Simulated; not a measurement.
# AuSb, r2SCAN: a self-consistent calculation at fixed positions

Program: an electronic-structure code (development build), plane waves with its own PAW datasets. The cell is a known structure type with other elements put in, at an estimated volume. It was generated, and needn't be a real material.

## Input

Lengths are in Å, energies in eV and positions fractional. Keys for the starting density, mixing and convergence are left out.

```yaml
crystal:
  lattice:
    - [3.383772, 0.0, 0.0]
    - [0.0, 3.383772, 0.0]
    - [0.0, 0.0, 3.383772]
  atoms:
    - { symbol: Au, position: [0.5, 0.5, 0.5] }
    - { symbol: Sb, position: [0.0, 0.0, 0.0] }
kpoints:
  mp_grid: { grid: [5, 5, 5], shift: [0.0, 0.0, 0.0] }
magnetization:
  spin_polarized: false
scf:
  occupations: { method: gaussian, width: 0.063 }
  lower_state_search: "off"
hamiltonian:
  pseudopotentials: { kind: paw }
  xc: r2scan
basis:
  ecutwfc: 500
```

## Result

- Free energy: -19661.6349 eV per cell, -9830.8175 eV per atom (its zero depends on the PAW datasets)
- Energy extrapolated to zero smearing: -19661.6314 eV per cell
- Valence electrons: 34
- k-points at the start of the run: 10
- Spin: not polarised

Electrons near each atom are the smooth valence density's integral over a sphere (radii in Å: Au 1.40, Sb 1.40). The spheres may overlap, only waves up to 11 Å⁻¹ are summed, and the values aren't ionic charges.

| Atom | Electrons |
|---|---|
| Au 1 | 17.95 |
| Sb 2 | 13.12 |

Long-wave Fourier components of the smooth valence density, as its integral over the cell times exp(-iG·r), in electrons:

| h k l | d, Å | Re | Im |
|---|---|---|---|
| 0 0 1 | 3.384 | -3.22 | 0.00 |
| 0 1 0 | 3.384 | -3.22 | 0.00 |
| 1 0 0 | 3.384 | -3.22 | 0.00 |
| 0 1 1 | 2.393 | 16.4 | 0.00 |
| 0 1 -1 | 2.393 | 16.4 | 0.00 |
| 1 0 1 | 2.393 | 16.4 | 0.00 |
| 1 0 -1 | 2.393 | 16.4 | 0.00 |
| 1 1 0 | 2.393 | 16.4 | 0.00 |
| 1 -1 0 | 2.393 | 16.4 | 0.00 |
| 1 1 1 | 1.954 | -1.06 | 0.00 |
| 1 1 -1 | 1.954 | -1.06 | 0.00 |
| 1 -1 1 | 1.954 | -1.06 | 0.00 |
| 1 -1 -1 | 1.954 | -1.06 | 0.00 |
| 0 0 2 | 1.692 | 9.78 | 0.00 |

This state isn't known to be the ground state.
